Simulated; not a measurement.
# O2Bi2F2Ca2, a composed functional: a self-consistent calculation at fixed positions

Program: an electronic-structure code (development build), plane waves with its own PAW datasets. The cell is strained, with displaced atoms. It was generated, and needn't be a real material.

## Input

Lengths are in Å, energies in eV and positions fractional. Keys for the starting density, mixing and convergence are left out.

```yaml
crystal:
  lattice:
    - [2.653169, 2.780924, -0.02368]
    - [2.633626, -2.761382, 0.035161]
    - [-0.029109, 0.149187, -13.445249]
  atoms:
    - { symbol: O, position: [0.237071, 0.221362, 0.008006] }
    - { symbol: O, position: [0.727953, 0.782399, 0.999898] }
    - { symbol: Bi, position: [0.271446, 0.749913, 0.921188] }
    - { symbol: Bi, position: [0.780407, 0.219979, 0.114934] }
    - { symbol: F, position: [0.311217, 0.231903, 0.49652] }
    - { symbol: F, position: [0.784293, 0.71814, 0.490609] }
    - { symbol: Ca, position: [0.239672, 0.772866, 0.601085] }
    - { symbol: Ca, position: [0.726001, 0.243102, 0.399907] }
kpoints:
  mp_grid: { grid: [5, 5, 2], shift: [0.0, 0.0, 0.0] }
magnetization:
  spin_polarized: false
scf:
  occupations: { method: fermi_dirac }
  lower_state_search: "off"
hamiltonian:
  pseudopotentials: { kind: paw }
  xc: { exchange: r2scan, correlation: pbesol }
basis:
  ecutwfc: 500
```

## Result

- Free energy: -31267.0168 eV per cell, -3908.3771 eV per atom (its zero depends on the PAW datasets)
- Energy extrapolated to zero smearing: -31266.9870 eV per cell
- Valence electrons: 76
- k-points at the start of the run: 26
- Spin: not polarised

Electrons near each atom are the smooth valence density's integral over a sphere (radii in Å: O 0.95, Bi 1.40, F 0.96, Ca 1.40). The spheres may overlap, only waves up to 11 Å⁻¹ are summed, and the values aren't ionic charges.

| Atom | Electrons |
|---|---|
| O 1 | 5.73 |
| O 2 | 5.76 |
| Bi 3 | 12.81 |
| Bi 4 | 12.62 |
| F 5 | 6.81 |
| F 6 | 6.79 |
| Ca 7 | 8.35 |
| Ca 8 | 8.55 |

Long-wave Fourier components of the smooth valence density, as its integral over the cell times exp(-iG·r), in electrons:

| h k l | d, Å | Re | Im |
|---|---|---|---|
| 0 0 1 | 13.443 | 6.09 | -3.47 |
| 0 0 2 | 6.721 | 38.2 | -1.64 |
| 0 0 3 | 4.481 | -2.63 | -0.55 |
| 1 0 0 | 3.839 | -1.30 | 0.22 |
| 0 1 0 | 3.811 | 4.45 | -0.07 |
| 1 0 1 | 3.703 | 19.4 | -2.61 |
| 0 1 -1 | 3.684 | 20.8 | 2.33 |
| 1 0 -1 | 3.680 | -16.5 | -0.59 |
| 0 1 1 | 3.649 | -15.2 | 0.74 |
| 0 0 4 | 3.361 | -0.66 | 7.06 |
| 1 0 2 | 3.351 | 1.62 | -7.08 |
| 0 1 -2 | 3.341 | 7.06 | 5.84 |
| 1 0 -2 | 3.317 | -5.24 | 0.49 |
| 0 1 2 | 3.290 | -3.37 | 1.07 |

This state isn't known to be the ground state.
